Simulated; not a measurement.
# PdCrS2, PBE +U: a self-consistent calculation at fixed positions

Program: an electronic-structure code (development build), plane waves with its own PAW datasets. The cell is a known structure type with other elements put in, then strained and with its atoms displaced. It was generated, and needn't be a real material.

## Input

Lengths are in Å, energies in eV and positions fractional. Keys for the starting density, mixing and convergence are left out.

```yaml
crystal:
  lattice:
    - [1.797259, 2.995273, -0.099138]
    - [-1.690293, 2.933516, 0.016194]
    - [-1.962895, 0.858866, 7.331935]
  atoms:
    - { symbol: Pd, position: [0.835827, 0.323122, 0.50294] }
    - { symbol: Cr, position: [0.327259, 0.341033, 0.997295] }
    - { symbol: S, position: [0.942311, 0.129184, 0.813775] }
    - { symbol: S, position: [0.716356, 0.544879, 0.172998] }
kpoints:
  mp_grid: { grid: [6, 6, 3], shift: [0.0, 0.5, 0.5] }
magnetization:
  spin_polarized: true
  magnetic_field: 2.29
scf:
  occupations: { method: gaussian, width: 0.0718 }
hamiltonian:
  pseudopotentials: { kind: paw }
  xc: pbe
  hubbard:
    projectors: all-electron-ortho-atomic
    sites:
      - { species: Cr, l: d, u_eff: 4.73 }
      - { species: Pd, l: d, u_eff: 0.99 }
basis:
  ecutwfc: 420
```

## Result

- Free energy: -12153.0947 eV per cell, -3038.2737 eV per atom (its zero depends on the PAW datasets)
- Energy extrapolated to zero smearing: -12153.0920 eV per cell
- Valence electrons: 44
- k-points at the start of the run: 54
- Spin: collinear
- Total spin moment of the cell: about 2.6 μB

Electrons near each atom are the smooth valence density's integral over a sphere (radii in Å: Pd 1.40, Cr 1.40, S 1.32). The spheres may overlap, only waves up to 11 Å⁻¹ are summed, and the values aren't ionic charges. The spin moments are the program's own, from other spheres that don't overlap.

| Atom | Electrons | Spin moment, μB |
|---|---|---|
| Pd 1 | 17.13 | -0.20 |
| Cr 2 | 13.55 | 2.90 |
| S 3 | 5.54 | -0.20 |
| S 4 | 5.50 | -0.20 |

Long-wave Fourier components of the smooth valence density, as its integral over the cell times exp(-iG·r), in electrons:

| h k l | d, Å | Re | Im |
|---|---|---|---|
| 0 0 1 | 7.274 | 0.72 | 0.71 |
| 0 0 2 | 3.637 | 19.3 | -0.51 |
| 1 0 -1 | 2.989 | -11.0 | -19.4 |
| 1 0 0 | 2.989 | 3.46 | 5.13 |
| 0 1 1 | 2.947 | 2.26 | 5.68 |
| 1 1 0 | 2.946 | 3.75 | -5.19 |
| 1 1 1 | 2.840 | -10.8 | 17.8 |
| 0 1 0 | 2.824 | -10.4 | -18.5 |
| 0 1 2 | 2.647 | -7.69 | -13.2 |
| 1 1 -1 | 2.632 | -8.21 | 13.0 |
| 1 0 -2 | 2.585 | -1.38 | -1.57 |
| 1 0 1 | 2.584 | -7.61 | -12.9 |
| 0 0 3 | 2.425 | -4.76 | 0.55 |
| 1 1 2 | 2.422 | -1.06 | 1.13 |

This state isn't known to be the ground state.
